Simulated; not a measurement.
# HgK2I4, a composed functional: a self-consistent calculation at fixed positions

Program: an electronic-structure code (development build), plane waves with its own PAW datasets. The cell is a known structure type with other elements put in, then strained and with its atoms displaced. It was generated, and needn't be a real material.

## Input

Lengths are in Å, energies in eV and positions fractional. Keys for the starting density, mixing and convergence are left out.

```yaml
crystal:
  lattice:
    - [-0.046106, 6.840307, -0.096381]
    - [6.669364, -0.046106, -0.052523]
    - [3.364148, 3.493473, -6.925016]
  atoms:
    - { symbol: Hg, position: [0.006284, 0.981963, 0.00292] }
    - { symbol: K, position: [0.507489, 0.511529, 0.997872] }
    - { symbol: I, position: [0.339693, 0.39366, 0.747353] }
    - { symbol: I, position: [0.600315, 0.101285, 0.279113] }
    - { symbol: I, position: [0.897811, 0.888968, 0.730401] }
    - { symbol: I, position: [0.136566, 0.63106, 0.246845] }
    - { symbol: K, position: [0.772736, 0.262588, 0.484878] }
kpoints:
  mp_grid: { grid: [3, 3, 3], shift: [0.0, 0.0, 0.0] }
magnetization:
  spin_polarized: false
scf:
  occupations: { method: fermi_dirac, width: 0.0883 }
  lower_state_search: "off"
hamiltonian:
  pseudopotentials: { kind: paw }
  xc:
    exchange: { pbe: { weight: 1.0, kappa: 1.112, mu: 0.1572 } }
    correlation: pbesol
basis:
  ecutwfc: 420
```

## Result

- Free energy: -46658.4207 eV per cell, -6665.4887 eV per atom (its zero depends on the PAW datasets)
- Energy extrapolated to zero smearing: -46658.4207 eV per cell
- Valence electrons: 106
- k-points at the start of the run: 14
- Spin: not polarised

Electrons near each atom are the smooth valence density's integral over a sphere (radii in Å: Hg 1.40, K 1.40, I 1.40). The spheres may overlap, only waves up to 11 Å⁻¹ are summed, and the values aren't ionic charges.

| Atom | Electrons |
|---|---|
| Hg 1 | 18.42 |
| K 2 | 7.96 |
| I 3 | 15.11 |
| I 4 | 15.13 |
| I 5 | 15.15 |
| I 6 | 15.18 |
| K 7 | 7.99 |

Long-wave Fourier components of the smooth valence density, as its integral over the cell times exp(-iG·r), in electrons:

| h k l | d, Å | Re | Im |
|---|---|---|---|
| 0 0 1 | 6.848 | 13.4 | -0.83 |
| 1 0 1 | 6.188 | 11.9 | -4.94 |
| 1 0 0 | 6.050 | 12.7 | 0.93 |
| 0 1 1 | 6.033 | 8.18 | 8.30 |
| 0 1 0 | 5.958 | 10.9 | -2.52 |
| 1 -1 0 | 4.808 | 15.2 | 2.30 |
| 1 1 1 | 4.741 | 16.1 | 1.26 |
| 1 1 2 | 3.955 | 27.5 | -49.6 |
| 1 -1 1 | 3.951 | 24.3 | 46.5 |
| 1 -1 -1 | 3.919 | 30.4 | -51.2 |
| 1 0 2 | 3.847 | 4.99 | 4.74 |
| 1 1 0 | 3.843 | 25.8 | 46.8 |
| 0 1 2 | 3.795 | 13.3 | -4.92 |
| 1 0 -1 | 3.748 | 7.01 | -12.8 |

This state isn't known to be the ground state.
